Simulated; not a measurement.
# Mn2Sb2S4Br2, r2SCAN: a self-consistent calculation at fixed positions

Program: an electronic-structure code (development build), plane waves with its own PAW datasets. The cell is strained, with displaced atoms. It was generated, and needn't be a real material.

## Input

Lengths are in Å, energies in eV and positions fractional. Keys for the starting density, mixing and convergence are left out.

```yaml
crystal:
  lattice:
    - [-0.005145, 3.874007, 0.029293]
    - [6.378313, -1.945466, -0.043558]
    - [0.21211, -0.073122, -9.590159]
  atoms:
    - { symbol: Mn, position: [0.012736, 0.001552, 0.479983] }
    - { symbol: Sb, position: [0.29085, 0.601363, 0.803302] }
    - { symbol: Sb, position: [0.701298, 0.424228, 0.196206] }
    - { symbol: S, position: [0.943265, 0.830426, 0.759796] }
    - { symbol: S, position: [0.054632, 0.178837, 0.252718] }
    - { symbol: Br, position: [0.351743, 0.708906, 0.408739] }
    - { symbol: Br, position: [0.601322, 0.265784, 0.550247] }
    - { symbol: S, position: [0.4044, 0.699337, 0.081236] }
    - { symbol: S, position: [0.622646, 0.265494, 0.949143] }
    - { symbol: Mn, position: [0.965651, 0.986682, 0.989629] }
kpoints:
  mp_grid: { grid: [5, 3, 2], shift: [0.0, 0.0, 0.0] }
magnetization:
  spin_polarized: false
scf:
  occupations: { method: fermi_dirac }
  lower_state_search: "off"
hamiltonian:
  pseudopotentials: { kind: paw }
  xc: r2scan
basis:
  ecutwfc: 500
```

## Result

- Free energy: -30014.4133 eV per cell, -3001.4413 eV per atom (its zero depends on the PAW datasets)
- Energy extrapolated to zero smearing: -30014.2042 eV per cell
- Valence electrons: 98
- k-points at the start of the run: 16
- Spin: not polarised

Electrons near each atom are the smooth valence density's integral over a sphere (radii in Å: Mn 1.40, Sb 1.40, S 1.32, Br 1.40). The spheres may overlap, only waves up to 11 Å⁻¹ are summed, and the values aren't ionic charges.

| Atom | Electrons |
|---|---|
| Mn 1 | 13.98 |
| Sb 2 | 12.95 |
| Sb 3 | 12.96 |
| S 4 | 5.43 |
| S 5 | 5.37 |
| Br 6 | 6.06 |
| Br 7 | 6.07 |
| S 8 | 5.24 |
| S 9 | 5.22 |
| Mn 10 | 13.98 |

Long-wave Fourier components of the smooth valence density, as its integral over the cell times exp(-iG·r), in electrons:

| h k l | d, Å | Re | Im |
|---|---|---|---|
| 0 0 1 | 9.588 | 8.12 | -3.35 |
| 0 1 0 | 6.373 | 5.78 | 2.13 |
| 0 1 1 | 5.374 | -18.9 | 3.75 |
| 0 1 -1 | 5.244 | 5.53 | 0.72 |
| 0 0 2 | 4.794 | 9.87 | 5.98 |
| 0 1 2 | 3.881 | 23.7 | 2.46 |
| 0 1 -2 | 3.783 | 39.6 | -8.16 |
| 1 -1 0 | 3.709 | 15.0 | 0.64 |
| 1 0 0 | 3.704 | 12.8 | 1.11 |
| 1 -1 -1 | 3.485 | 8.06 | 4.72 |
| 1 0 -1 | 3.463 | -13.1 | 3.82 |
| 1 0 1 | 3.447 | 9.65 | 4.88 |
| 1 -1 1 | 3.433 | -9.32 | 0.88 |
| 0 0 3 | 3.196 | -15.0 | -2.99 |

This state isn't known to be the ground state.
